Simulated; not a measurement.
# WSr2O6CoN4Be4Ca2, PBE: a self-consistent calculation at fixed positions

Program: an electronic-structure code (development build), plane waves with its own PAW datasets. The cell is a stack of two films. It was generated, and needn't be a real material.

## Input

Lengths are in Å, energies in eV and positions fractional. Keys for the starting density, mixing and convergence are left out.

```yaml
crystal:
  lattice:
    - [5.315251, 0.01512, 0.038806]
    - [-0.326689, 5.253418, -0.013747]
    - [0.06136, -0.017869, 8.340758]
  atoms:
    - { symbol: W, position: [0.261062, 0.150355, 0.139645] }
    - { symbol: Sr, position: [0.758537, 0.177288, 0.3645] }
    - { symbol: Sr, position: [0.246203, 0.657483, 0.381796] }
    - { symbol: O, position: [0.243113, 0.149349, 0.381825] }
    - { symbol: O, position: [0.458545, 0.868811, 0.134408] }
    - { symbol: O, position: [0.728382, 0.669375, 0.372749] }
    - { symbol: O, position: [0.997882, 0.400008, 0.142451] }
    - { symbol: O, position: [0.532693, 0.42345, 0.118313] }
    - { symbol: O, position: [0.006325, 0.929911, 0.126134] }
    - { symbol: Co, position: [0.742038, 0.67304, 0.124502] }
    - { symbol: "N", position: [0.090946, 0.437504, 0.874173] }
    - { symbol: "N", position: [0.925786, 0.637953, 0.592487] }
    - { symbol: "N", position: [0.583307, 0.944496, 0.745036] }
    - { symbol: "N", position: [0.26326, 0.274717, 0.596693] }
    - { symbol: Be, position: [0.597157, 0.933259, 0.925696] }
    - { symbol: Be, position: [0.47208, 0.058752, 0.602227] }
    - { symbol: Be, position: [0.078238, 0.45382, 0.695996] }
    - { symbol: Be, position: [0.709486, 0.810017, 0.61223] }
    - { symbol: Ca, position: [0.090153, 0.942858, 0.790753] }
    - { symbol: Ca, position: [0.540265, 0.454787, 0.820234] }
kpoints:
  mp_grid: { grid: [4, 4, 2], shift: [0.5, 0.0, 0.0] }
magnetization:
  spin_polarized: false
scf:
  occupations: { method: fermi_dirac }
  lower_state_search: "off"
hamiltonian:
  pseudopotentials: { kind: paw }
  xc: pbe
basis:
  ecutwfc: 420
```

## Result

- Free energy: -31546.2647 eV per cell, -1577.3132 eV per atom (its zero depends on the PAW datasets)
- Energy extrapolated to zero smearing: -31546.1336 eV per cell
- Valence electrons: 135
- k-points at the start of the run: 16
- Spin: not polarised

Electrons near each atom are the smooth valence density's integral over a sphere (radii in Å: W 1.40, Sr 1.40, O 0.95, Co 1.39, N 1.02, Be 1.31, Ca 1.40). The spheres may overlap, only waves up to 11 Å⁻¹ are summed, and the values aren't ionic charges.

| Atom | Electrons |
|---|---|
| W 1 | 13.61 |
| Sr 2 | 8.16 |
| Sr 3 | 8.18 |
| O 4 | 5.65 |
| O 5 | 5.80 |
| O 6 | 5.55 |
| O 7 | 5.67 |
| O 8 | 5.82 |
| O 9 | 5.88 |
| Co 10 | 18.03 |
| N 11 | 4.73 |
| N 12 | 5.01 |
| N 13 | 5.27 |
| N 14 | 4.88 |
| Be 15 | 2.88 |
| Be 16 | 3.83 |
| Be 17 | 4.58 |
| Be 18 | 4.21 |
| Ca 19 | 8.63 |
| Ca 20 | 8.62 |

Long-wave Fourier components of the smooth valence density, as its integral over the cell times exp(-iG·r), in electrons:

| h k l | d, Å | Re | Im |
|---|---|---|---|
| 0 0 1 | 8.340 | 14.5 | -23.7 |
| 1 0 0 | 5.306 | 0.08 | -0.08 |
| 0 1 0 | 5.254 | -3.94 | 5.43 |
| 1 0 1 | 4.506 | 2.76 | 4.97 |
| 0 1 -1 | 4.454 | -4.87 | 2.75 |
| 1 0 -1 | 4.448 | -8.48 | 3.92 |
| 0 1 1 | 4.437 | -0.15 | 3.87 |
| 0 0 2 | 4.170 | -14.6 | -17.9 |
| 1 -1 0 | 3.849 | 25.0 | -14.7 |
| 1 1 0 | 3.627 | -19.9 | -12.7 |
| 1 -1 1 | 3.513 | 10.2 | -12.3 |
| 1 -1 -1 | 3.477 | 16.1 | 0.86 |
| 1 1 1 | 3.335 | -15.9 | -1.92 |
| 1 1 -1 | 3.318 | 11.0 | -20.2 |

This state isn't known to be the ground state.
